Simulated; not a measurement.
# Sb2Te3, r2SCAN: a self-consistent calculation at fixed positions

Program: an electronic-structure code (development build), plane waves with its own PAW datasets. The cell matches entry 9007590 of the Crystallography Open Database, at 1.019 times its volume per atom.

## Input

Lengths are in Å, energies in eV and positions fractional. Keys for the starting density, mixing and convergence are left out.

```yaml
crystal:
  lattice:
    - [2.145398, 3.715937, 0.0]
    - [-2.145398, 3.715937, 0.0]
    - [0.0, -2.477291, 10.216474]
  atoms:
    - { symbol: Sb, position: [0.3988, 0.3988, 0.1964] }
    - { symbol: Sb, position: [0.6012, 0.6012, 0.8036] }
    - { symbol: Te, position: [0.7872, 0.7872, 0.3616] }
    - { symbol: Te, position: [0.2128, 0.2128, 0.6384] }
    - { symbol: Te, position: [0.0, 0.0, 0.0] }
kpoints:
  mp_grid: { grid: [5, 5, 2], shift: [0.5, 0.5, 0.0] }
magnetization:
  spin_polarized: false
scf:
  occupations: { method: fermi_dirac }
  lower_state_search: "off"
hamiltonian:
  pseudopotentials: { kind: paw }
  xc: r2scan
basis:
  ecutwfc: 500
```

## Result

- Free energy: -33983.3274 eV per cell, -6796.6655 eV per atom (its zero depends on the PAW datasets)
- Energy extrapolated to zero smearing: -33983.3249 eV per cell
- Valence electrons: 78
- k-points at the start of the run: 18
- Spin: not polarised

Electrons near each atom are the smooth valence density's integral over a sphere (radii in Å: Sb 1.40, Te 1.40). The spheres may overlap, only waves up to 11 Å⁻¹ are summed, and the values aren't ionic charges.

| Atom | Electrons |
|---|---|
| Sb 1 | 12.89 |
| Sb 2 | 12.89 |
| Te 3 | 14.04 |
| Te 4 | 14.04 |
| Te 5 | 14.09 |

Long-wave Fourier components of the smooth valence density, as its integral over the cell times exp(-iG·r), in electrons:

| h k l | d, Å | Re | Im |
|---|---|---|---|
| 0 0 1 | 10.216 | 4.96 | 0.00 |
| 0 0 2 | 5.108 | -10.1 | 0.00 |
| 1 0 0 | 3.689 | -0.38 | 0.00 |
| 0 1 0 | 3.689 | -0.38 | 0.00 |
| 1 1 -1 | 3.689 | -0.37 | 0.00 |
| 1 0 -1 | 3.611 | -2.58 | 0.00 |
| 0 1 -1 | 3.611 | -2.58 | 0.00 |
| 1 1 0 | 3.611 | -2.57 | 0.00 |
| 0 0 3 | 3.405 | 11.9 | 0.00 |
| 1 0 1 | 3.344 | 6.62 | 0.00 |
| 0 1 1 | 3.344 | 6.62 | 0.00 |
| 1 1 -2 | 3.344 | 6.63 | 0.00 |
| 1 0 -2 | 3.178 | 46.3 | 0.00 |
| 0 1 -2 | 3.178 | 46.3 | 0.00 |

This state isn't known to be the ground state.
